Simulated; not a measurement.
# K4Se8Nb4O10Zn10, PBE: a self-consistent calculation at fixed positions

Program: an electronic-structure code (development build), plane waves with its own PAW datasets. The cell is a stack of two films. It was generated, and needn't be a real material.

## Input

Lengths are in Å, energies in eV and positions fractional. Keys for the starting density, mixing and convergence are left out.

```yaml
crystal:
  lattice:
    - [3.559691, 0.007956, -0.034482]
    - [-1.772954, 3.072955, 0.04754]
    - [-0.61635, 0.625359, 63.624347]
  atoms:
    - { symbol: K, position: [0.490123, 0.902192, 0.150642] }
    - { symbol: K, position: [0.494184, 0.90796, 0.412867] }
    - { symbol: K, position: [0.505036, 0.919399, 0.019239] }
    - { symbol: K, position: [0.521976, 0.943904, 0.280954] }
    - { symbol: Se, position: [0.852729, 0.585712, 0.191006] }
    - { symbol: Se, position: [0.860567, 0.58906, 0.452755] }
    - { symbol: Se, position: [0.19599, 0.269598, 0.059348] }
    - { symbol: Se, position: [0.185047, 0.253633, 0.321677] }
    - { symbol: Se, position: [0.846029, 0.589302, 0.240577] }
    - { symbol: Se, position: [0.859435, 0.574991, 0.503132] }
    - { symbol: Se, position: [0.194344, 0.27197, 0.110526] }
    - { symbol: Se, position: [0.161337, 0.235549, 0.372735] }
    - { symbol: Nb, position: [0.501479, 0.912056, 0.216676] }
    - { symbol: Nb, position: [0.499143, 0.935345, 0.476316] }
    - { symbol: Nb, position: [0.512775, 0.920721, 0.084799] }
    - { symbol: Nb, position: [0.483755, 0.891968, 0.345496] }
    - { symbol: O, position: [0.375343, 0.844499, 0.588694] }
    - { symbol: O, position: [0.364958, 0.817721, 0.682047] }
    - { symbol: O, position: [0.372965, 0.84509, 0.776857] }
    - { symbol: O, position: [0.327688, 0.826834, 0.873281] }
    - { symbol: O, position: [0.350089, 0.820055, 0.966624] }
    - { symbol: O, position: [0.697794, 0.517882, 0.540636] }
    - { symbol: O, position: [0.687932, 0.501929, 0.636567] }
    - { symbol: O, position: [0.69073, 0.499995, 0.730092] }
    - { symbol: O, position: [0.690763, 0.511344, 0.825003] }
    - { symbol: O, position: [0.700894, 0.513133, 0.917564] }
    - { symbol: Zn, position: [0.325632, 0.813852, 0.551709] }
    - { symbol: Zn, position: [0.343145, 0.83177, 0.64796] }
    - { symbol: Zn, position: [0.330309, 0.846075, 0.74179] }
    - { symbol: Zn, position: [0.327372, 0.833374, 0.835911] }
    - { symbol: Zn, position: [0.355412, 0.81081, 0.930255] }
    - { symbol: Zn, position: [0.681748, 0.492675, 0.598605] }
    - { symbol: Zn, position: [0.701306, 0.469031, 0.693519] }
    - { symbol: Zn, position: [0.674808, 0.492166, 0.788859] }
    - { symbol: Zn, position: [0.695738, 0.502949, 0.88209] }
    - { symbol: Zn, position: [0.669316, 0.47404, 0.977137] }
kpoints:
  mp_grid: { grid: [6, 6, 1], shift: [0.0, 0.0, 0.0] }
magnetization:
  spin_polarized: false
scf:
  occupations: { method: fermi_dirac, width: 0.0188 }
  lower_state_search: "off"
hamiltonian:
  pseudopotentials: { kind: paw }
  xc: pbe
basis:
  ecutwfc: 420
```

## Result

- Free energy: -106987.3349 eV per cell, -2971.8704 eV per atom (its zero depends on the PAW datasets)
- Energy extrapolated to zero smearing: -106987.3301 eV per cell
- Valence electrons: 396
- k-points at the start of the run: 20
- Spin: not polarised

Electrons near each atom are the smooth valence density's integral over a sphere (radii in Å: K 1.40, Se 1.40, Nb 1.40, O 0.95, Zn 1.40). The spheres may overlap, only waves up to 11 Å⁻¹ are summed, and the values aren't ionic charges.

| Atom | Electrons |
|---|---|
| K 1 | 7.91 |
| K 2 | 7.93 |
| K 3 | 7.91 |
| K 4 | 7.90 |
| Se 5 | 15.22 |
| Se 6 | 15.35 |
| Se 7 | 15.23 |
| Se 8 | 15.32 |
| Se 9 | 15.32 |
| Se 10 | 15.00 |
| Se 11 | 15.22 |
| Se 12 | 15.15 |
| Nb 13 | 11.45 |
| Nb 14 | 11.42 |
| Nb 15 | 11.37 |
| Nb 16 | 11.38 |
| O 17 | 5.51 |
| O 18 | 5.52 |
| O 19 | 5.50 |
| O 20 | 5.52 |
| O 21 | 5.50 |
| O 22 | 5.48 |
| O 23 | 5.49 |
| O 24 | 5.50 |
| O 25 | 5.51 |
| O 26 | 5.49 |
| Zn 27 | 10.99 |
| Zn 28 | 11.04 |
| Zn 29 | 11.01 |
| Zn 30 | 10.98 |
| Zn 31 | 10.94 |
| Zn 32 | 10.99 |
| Zn 33 | 10.96 |
| Zn 34 | 10.96 |
| Zn 35 | 11.09 |
| Zn 36 | 11.07 |

Long-wave Fourier components of the smooth valence density, as its integral over the cell times exp(-iG·r), in electrons:

| h k l | d, Å | Re | Im |
|---|---|---|---|
| 0 0 1 | 63.606 | -8.48 | -10.1 |
| 0 0 2 | 31.803 | -0.91 | -0.65 |
| 0 0 3 | 21.202 | -10.2 | -3.24 |
| 0 0 4 | 15.902 | -0.09 | -2.29 |
| 0 0 5 | 12.721 | -14.6 | -3.98 |
| 0 0 6 | 10.601 | -0.09 | -9.75 |
| 0 0 7 | 9.087 | -48.1 | -3.82 |
| 0 0 8 | 7.951 | -5.94 | 53.1 |
| 0 0 9 | 7.067 | 22.9 | 1.36 |
| 0 0 10 | 6.361 | -4.23 | 10.8 |
| 0 0 11 | 5.782 | 2.94 | -0.53 |
| 0 0 12 | 5.301 | -2.34 | 9.23 |
| 0 0 13 | 4.893 | 2.75 | 4.09 |
| 0 0 14 | 4.543 | -12.0 | 3.76 |

This state isn't known to be the ground state.
